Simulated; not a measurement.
# Si2ThOs2, r2SCAN: a self-consistent calculation at fixed positions

Program: an electronic-structure code (development build), plane waves with its own PAW datasets. The cell is strained, with displaced atoms. It was generated, and needn't be a real material.

## Input

Lengths are in Å, energies in eV and positions fractional. Keys for the starting density, mixing and convergence are left out.

```yaml
crystal:
  lattice:
    - [0.010249, 4.297195, -0.019826]
    - [4.228039, 0.010249, -0.018434]
    - [2.140725, 2.176933, -4.953482]
  atoms:
    - { symbol: Si, position: [0.381201, 0.352426, 0.246813] }
    - { symbol: Si, position: [0.620372, 0.61768, 0.743002] }
    - { symbol: Th, position: [0.997879, 0.980379, 0.010032] }
    - { symbol: Os, position: [0.757551, 0.263577, 0.507636] }
    - { symbol: Os, position: [0.25631, 0.737639, 0.505066] }
kpoints:
  mp_grid: { grid: [5, 5, 4], shift: [0.5, 0.0, 0.0] }
magnetization:
  spin_polarized: false
scf:
  occupations: { method: fermi_dirac }
  lower_state_search: "off"
hamiltonian:
  pseudopotentials: { kind: paw }
  xc: r2scan
basis:
  ecutwfc: 500
```

## Result

- Free energy: -37321.7840 eV per cell, -7464.3568 eV per atom (its zero depends on the PAW datasets)
- Energy extrapolated to zero smearing: -37321.7489 eV per cell
- Valence electrons: 52
- k-points at the start of the run: 51
- Spin: not polarised

Electrons near each atom are the smooth valence density's integral over a sphere (radii in Å: Si 1.40, Th 1.40, Os 1.40). The spheres may overlap, only waves up to 11 Å⁻¹ are summed, and the values aren't ionic charges.

| Atom | Electrons |
|---|---|
| Si 1 | 3.86 |
| Si 2 | 4.03 |
| Th 3 | 8.49 |
| Os 4 | 15.07 |
| Os 5 | 15.06 |

Long-wave Fourier components of the smooth valence density, as its integral over the cell times exp(-iG·r), in electrons:

| h k l | d, Å | Re | Im |
|---|---|---|---|
| 0 0 1 | 4.934 | -18.3 | 0.56 |
| 1 0 1 | 3.953 | 3.09 | -0.35 |
| 1 0 0 | 3.926 | 3.20 | 0.09 |
| 0 1 1 | 3.898 | 5.15 | -0.08 |
| 0 1 0 | 3.874 | 1.41 | 0.50 |
| 1 1 1 | 3.021 | -12.3 | 2.22 |
| 1 -1 0 | 3.007 | -12.4 | 0.07 |
| 1 0 2 | 2.624 | 4.06 | -0.29 |
| 0 1 2 | 2.607 | 2.07 | 0.27 |
| 1 0 -1 | 2.600 | 3.63 | 0.17 |
| 1 1 2 | 2.591 | 17.8 | -1.95 |
| 0 1 -1 | 2.585 | 4.64 | 0.59 |
| 1 -1 1 | 2.568 | 17.5 | -1.62 |
| 1 -1 -1 | 2.567 | 17.7 | -0.12 |

This state isn't known to be the ground state.
